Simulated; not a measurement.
# NiCl2, PBE with spin-orbit coupling: a self-consistent calculation at fixed positions

Program: an electronic-structure code (development build), plane waves with its own PAW datasets. The cell is a known structure type with other elements put in, at an estimated volume. It was generated, and needn't be a real material.

## Input

Lengths are in Å, energies in eV and positions fractional. Keys for the starting density, mixing and convergence are left out.

```yaml
crystal:
  lattice:
    - [3.52436792, 0.0, 0.0]
    - [-1.76218396, 3.05219455, 0.0]
    - [-1.76218396, 1.0173952, 5.73970081]
  atoms:
    - { symbol: Ni, position: [0.0, 0.0, 0.0], spin: 2, spin_axis: [1.0, 0.0, 0.0] }
    - { symbol: Cl, position: [0.58913, 0.41087, 0.7674] }
    - { symbol: Cl, position: [0.41087, 0.58913, 0.2326] }
kpoints:
  mp_grid: { grid: [6, 6, 3], shift: [0.5, 0.5, 0.5] }
magnetization:
  noncollinear: true
  spin_orbit: true
scf:
  occupations: { method: fermi_dirac }
hamiltonian:
  pseudopotentials: { kind: paw_fr }
  xc: pbe
basis:
  ecutwfc: 420
```

## Result

- Free energy: -8000.8059 eV per cell, -2666.9353 eV per atom (its zero depends on the PAW datasets)
- Energy extrapolated to zero smearing: -8000.8050 eV per cell
- Valence electrons: 32
- k-points at the start of the run: 54
- Spin: spinor wavefunctions
- Total spin moment of the cell: about (2.0, 0.0, 0.0) μB

Electrons near each atom are the smooth valence density's integral over a sphere (radii in Å: Ni 1.38, Cl 1.28). The spheres may overlap, only waves up to 11 Å⁻¹ are summed, and the values aren't ionic charges. The spin moments are the program's own, under a smooth weight round each atom that overlaps its neighbours', so an atom can show some of a neighbour's spin and they needn't add up to the total.

| Atom | Electrons | Spin moment (x, y, z), μB |
|---|---|---|
| Ni 1 | 17.29 | 1.44, 0.00, 0.00 |
| Cl 2 | 6.23 | 0.22, 0.00, 0.00 |
| Cl 3 | 6.23 | 0.22, 0.00, 0.00 |

Long-wave Fourier components of the smooth valence density, as its integral over the cell times exp(-iG·r), in electrons:

| h k l | d, Å | Re | Im |
|---|---|---|---|
| 0 0 1 | 5.740 | 17.6 | 0.00 |
| 0 1 0 | 3.005 | 7.57 | 0.00 |
| 1 0 0 | 3.005 | 7.57 | 0.00 |
| 1 -1 -1 | 3.005 | 7.57 | 0.00 |
| 0 1 1 | 2.877 | 16.0 | 0.00 |
| 1 0 -1 | 2.877 | 16.0 | 0.00 |
| 1 -1 0 | 2.877 | 16.0 | 0.00 |
| 0 0 2 | 2.870 | 6.87 | 0.00 |
| 0 1 -1 | 2.490 | 9.03 | 0.00 |
| 1 0 1 | 2.490 | 9.03 | 0.00 |
| 1 -1 -2 | 2.490 | 9.03 | 0.00 |
| 1 0 -2 | 2.284 | 15.5 | 0.00 |
| 1 -1 1 | 2.284 | 15.5 | 0.00 |
| 0 1 2 | 2.284 | 15.5 | 0.00 |

This state isn't known to be the ground state.
